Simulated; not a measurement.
# CaK2C2O6, r2SCAN: a self-consistent calculation at fixed positions

Program: an electronic-structure code (development build), plane waves with its own PAW datasets. The cell is strained, with displaced atoms. It was generated, and needn't be a real material.

## Input

Lengths are in Å, energies in eV and positions fractional. Keys for the starting density, mixing and convergence are left out.

```yaml
crystal:
  lattice:
    - [2.746625, 4.764616, -0.000437]
    - [-2.748309, 4.765589, 0.002371]
    - [-0.002591, -3.175482, 6.177665]
  atoms:
    - { symbol: Ca, position: [0.984739, 0.97647, 0.96315] }
    - { symbol: K, position: [0.214773, 0.183921, 0.641477] }
    - { symbol: K, position: [0.757149, 0.783565, 0.325007] }
    - { symbol: C, position: [0.593914, 0.588887, 0.73667] }
    - { symbol: C, position: [0.384643, 0.417358, 0.24242] }
    - { symbol: O, position: [0.67737, 0.34132, 0.777569] }
    - { symbol: O, position: [0.708652, 0.754903, 0.781462] }
    - { symbol: O, position: [0.310015, 0.711816, 0.745842] }
    - { symbol: O, position: [0.255531, 0.678458, 0.232609] }
    - { symbol: O, position: [0.694623, 0.293721, 0.257215] }
    - { symbol: O, position: [0.268548, 0.29448, 0.244429] }
kpoints:
  mp_grid: { grid: [4, 4, 3], shift: [0.5, 0.5, 0.5] }
magnetization:
  spin_polarized: false
scf:
  occupations: { method: fermi_dirac }
  lower_state_search: "off"
hamiltonian:
  pseudopotentials: { kind: paw }
  xc: r2scan
basis:
  ecutwfc: 500
```

## Result

- Free energy: -8826.6256 eV per cell, -802.4205 eV per atom (its zero depends on the PAW datasets)
- Energy extrapolated to zero smearing: -8826.6256 eV per cell
- Valence electrons: 72
- k-points at the start of the run: 24
- Spin: not polarised

Electrons near each atom are the smooth valence density's integral over a sphere (radii in Å: Ca 1.40, K 1.40, C 1.06, O 0.95). The spheres may overlap, only waves up to 11 Å⁻¹ are summed, and the values aren't ionic charges.

| Atom | Electrons |
|---|---|
| Ca 1 | 8.50 |
| K 2 | 7.84 |
| K 3 | 7.85 |
| C 4 | 5.75 |
| C 5 | 6.21 |
| O 6 | 5.94 |
| O 7 | 6.07 |
| O 8 | 5.89 |
| O 9 | 6.02 |
| O 10 | 5.76 |
| O 11 | 6.20 |

Long-wave Fourier components of the smooth valence density, as its integral over the cell times exp(-iG·r), in electrons:

| h k l | d, Å | Re | Im |
|---|---|---|---|
| 0 0 1 | 6.178 | 2.24 | 0.74 |
| 1 1 -1 | 4.615 | -3.50 | 0.15 |
| 0 1 0 | 4.613 | -2.82 | 2.16 |
| 1 0 0 | 4.609 | -3.74 | -0.08 |
| 1 1 0 | 4.238 | 8.20 | 1.66 |
| 1 0 -1 | 4.235 | 8.22 | 3.18 |
| 0 1 -1 | 4.233 | 8.11 | -1.36 |
| 0 1 1 | 3.322 | -0.69 | 5.43 |
| 1 1 -2 | 3.321 | 2.09 | -2.64 |
| 1 0 1 | 3.319 | 1.59 | 1.45 |
| 0 0 2 | 3.089 | -30.2 | 3.36 |
| 1 1 1 | 2.926 | 22.4 | 5.49 |
| 1 0 -2 | 2.926 | 28.1 | -1.05 |
| 0 1 -2 | 2.923 | 22.5 | -2.98 |

This state isn't known to be the ground state.
